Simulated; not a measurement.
# FeSc3C4, PBE: a self-consistent calculation at fixed positions

Program: an electronic-structure code (development build), plane waves with its own PAW datasets. The cell is strained, with displaced atoms. It was generated, and needn't be a real material.

## Input

Lengths are in Å, energies in eV and positions fractional. Keys for the starting density, mixing and convergence are left out.

```yaml
crystal:
  lattice:
    - [-0.023857, 4.491419, 0.002393]
    - [3.444676, -0.018342, 0.017601]
    - [1.678812, 2.233236, -6.156349]
  atoms:
    - { symbol: Fe, position: [0.99898, 0.535326, 0.022165] }
    - { symbol: Sc, position: [0.530293, 0.010799, 0.008472] }
    - { symbol: Sc, position: [0.857644, 0.789717, 0.364947] }
    - { symbol: Sc, position: [0.180223, 0.19723, 0.619068] }
    - { symbol: C, position: [0.466732, 0.620979, 0.729525] }
    - { symbol: C, position: [0.832315, 0.637451, 0.739608] }
    - { symbol: C, position: [0.536318, 0.375627, 0.239728] }
    - { symbol: C, position: [0.198229, 0.392706, 0.231995] }
kpoints:
  mp_grid: { grid: [4, 5, 3], shift: [0.5, 0.5, 0.0] }
magnetization:
  spin_polarized: false
scf:
  occupations: { method: fermi_dirac }
  lower_state_search: "off"
hamiltonian:
  pseudopotentials: { kind: paw }
  xc: pbe
basis:
  ecutwfc: 420
```

## Result

- Free energy: -11893.5115 eV per cell, -1486.6889 eV per atom (its zero depends on the PAW datasets)
- Energy extrapolated to zero smearing: -11893.4274 eV per cell
- Valence electrons: 65
- k-points at the start of the run: 30
- Spin: not polarised

Electrons near each atom are the smooth valence density's integral over a sphere (radii in Å: Fe 1.40, Sc 1.40, C 1.06). The spheres may overlap, only waves up to 11 Å⁻¹ are summed, and the values aren't ionic charges.

| Atom | Electrons |
|---|---|
| Fe 1 | 16.22 |
| Sc 2 | 9.86 |
| Sc 3 | 9.86 |
| Sc 4 | 9.79 |
| C 5 | 3.69 |
| C 6 | 3.81 |
| C 7 | 3.95 |
| C 8 | 4.11 |

Long-wave Fourier components of the smooth valence density, as its integral over the cell times exp(-iG·r), in electrons:

| h k l | d, Å | Re | Im |
|---|---|---|---|
| 0 0 1 | 6.166 | 10.7 | -3.18 |
| 1 0 0 | 4.222 | 10.5 | 0.43 |
| 1 0 1 | 4.218 | 5.35 | 0.08 |
| 0 1 0 | 3.326 | -8.45 | 2.67 |
| 0 1 1 | 3.309 | -4.93 | 3.71 |
| 0 0 2 | 3.083 | 7.84 | -5.80 |
| 1 0 -1 | 3.034 | -3.91 | 3.96 |
| 1 0 2 | 3.031 | -3.83 | -0.40 |
| 1 -1 0 | 2.747 | -1.43 | -3.61 |
| 1 1 1 | 2.719 | -0.49 | 5.27 |
| 0 1 -1 | 2.654 | -9.20 | 0.04 |
| 0 1 2 | 2.627 | -8.55 | 3.45 |
| 1 -1 1 | 2.517 | -24.3 | 1.09 |
| 1 -1 -1 | 2.503 | -20.3 | -2.25 |

This state isn't known to be the ground state.
